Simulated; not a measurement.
# Se2K3NaO8, PBE: a self-consistent calculation at fixed positions

Program: an electronic-structure code (development build), plane waves with its own PAW datasets. The cell is strained, with displaced atoms. It was generated, and needn't be a real material.

## Input

Lengths are in Å, energies in eV and positions fractional. Keys for the starting density, mixing and convergence are left out.

```yaml
crystal:
  lattice:
    - [5.85928, 0.045898, -0.029583]
    - [-2.889891, 5.132462, 0.045153]
    - [-0.037828, 0.044829, 7.517749]
  atoms:
    - { symbol: Se, position: [0.341421, 0.657279, 0.27013] }
    - { symbol: Se, position: [0.671233, 0.336578, 0.724062] }
    - { symbol: K, position: [0.33857, 0.66295, 0.82238] }
    - { symbol: K, position: [0.666269, 0.330483, 0.175901] }
    - { symbol: K, position: [0.013978, 0.997816, 0.506047] }
    - { symbol: Na, position: [0.001262, 0.989647, 0.01061] }
    - { symbol: O, position: [0.339165, 0.674817, 0.482688] }
    - { symbol: O, position: [0.669751, 0.341556, 0.518686] }
    - { symbol: O, position: [0.189221, 0.369781, 0.193689] }
    - { symbol: O, position: [0.623583, 0.814385, 0.205332] }
    - { symbol: O, position: [0.183163, 0.820975, 0.201261] }
    - { symbol: O, position: [0.357536, 0.172212, 0.799854] }
    - { symbol: O, position: [0.816417, 0.638766, 0.806891] }
    - { symbol: O, position: [0.818472, 0.1835, 0.802576] }
kpoints:
  mp_grid: { grid: [4, 4, 3], shift: [0.5, 0.0, 0.5] }
magnetization:
  spin_polarized: false
scf:
  occupations: { method: fermi_dirac }
  lower_state_search: "off"
hamiltonian:
  pseudopotentials: { kind: paw }
  xc: pbe
basis:
  ecutwfc: 420
```

## Result

- Free energy: -21576.1266 eV per cell, -1541.1519 eV per atom (its zero depends on the PAW datasets)
- Energy extrapolated to zero smearing: -21576.1266 eV per cell
- Valence electrons: 116
- k-points at the start of the run: 24
- Spin: not polarised

Electrons near each atom are the smooth valence density's integral over a sphere (radii in Å: Se 1.40, K 1.40, Na 1.40, O 0.95). The spheres may overlap, only waves up to 11 Å⁻¹ are summed, and the values aren't ionic charges.

| Atom | Electrons |
|---|---|
| Se 1 | 19.07 |
| Se 2 | 18.53 |
| K 3 | 7.84 |
| K 4 | 7.83 |
| K 5 | 7.81 |
| Na 6 | 8.34 |
| O 7 | 5.84 |
| O 8 | 5.92 |
| O 9 | 5.86 |
| O 10 | 5.97 |
| O 11 | 5.75 |
| O 12 | 5.72 |
| O 13 | 5.75 |
| O 14 | 5.82 |

Long-wave Fourier components of the smooth valence density, as its integral over the cell times exp(-iG·r), in electrons:

| h k l | d, Å | Re | Im |
|---|---|---|---|
| 0 0 1 | 7.517 | 2.76 | -0.32 |
| 0 1 0 | 5.155 | -9.93 | 0.87 |
| 1 0 0 | 5.128 | -10.1 | -0.50 |
| 1 -1 0 | 5.060 | -7.84 | -0.48 |
| 0 1 1 | 4.275 | 28.4 | 0.55 |
| 1 0 -1 | 4.242 | 29.1 | -1.24 |
| 1 0 1 | 4.230 | -17.2 | 0.95 |
| 0 1 -1 | 4.228 | -17.2 | -0.02 |
| 1 -1 -1 | 4.226 | -17.8 | 1.39 |
| 1 -1 1 | 4.169 | 29.1 | -0.48 |
| 0 0 2 | 3.759 | -31.1 | -1.90 |
| 0 1 2 | 3.054 | 10.7 | -0.28 |
| 1 -1 -2 | 3.039 | 26.8 | -1.83 |
| 1 0 -2 | 3.036 | 12.8 | 0.73 |

This state isn't known to be the ground state.
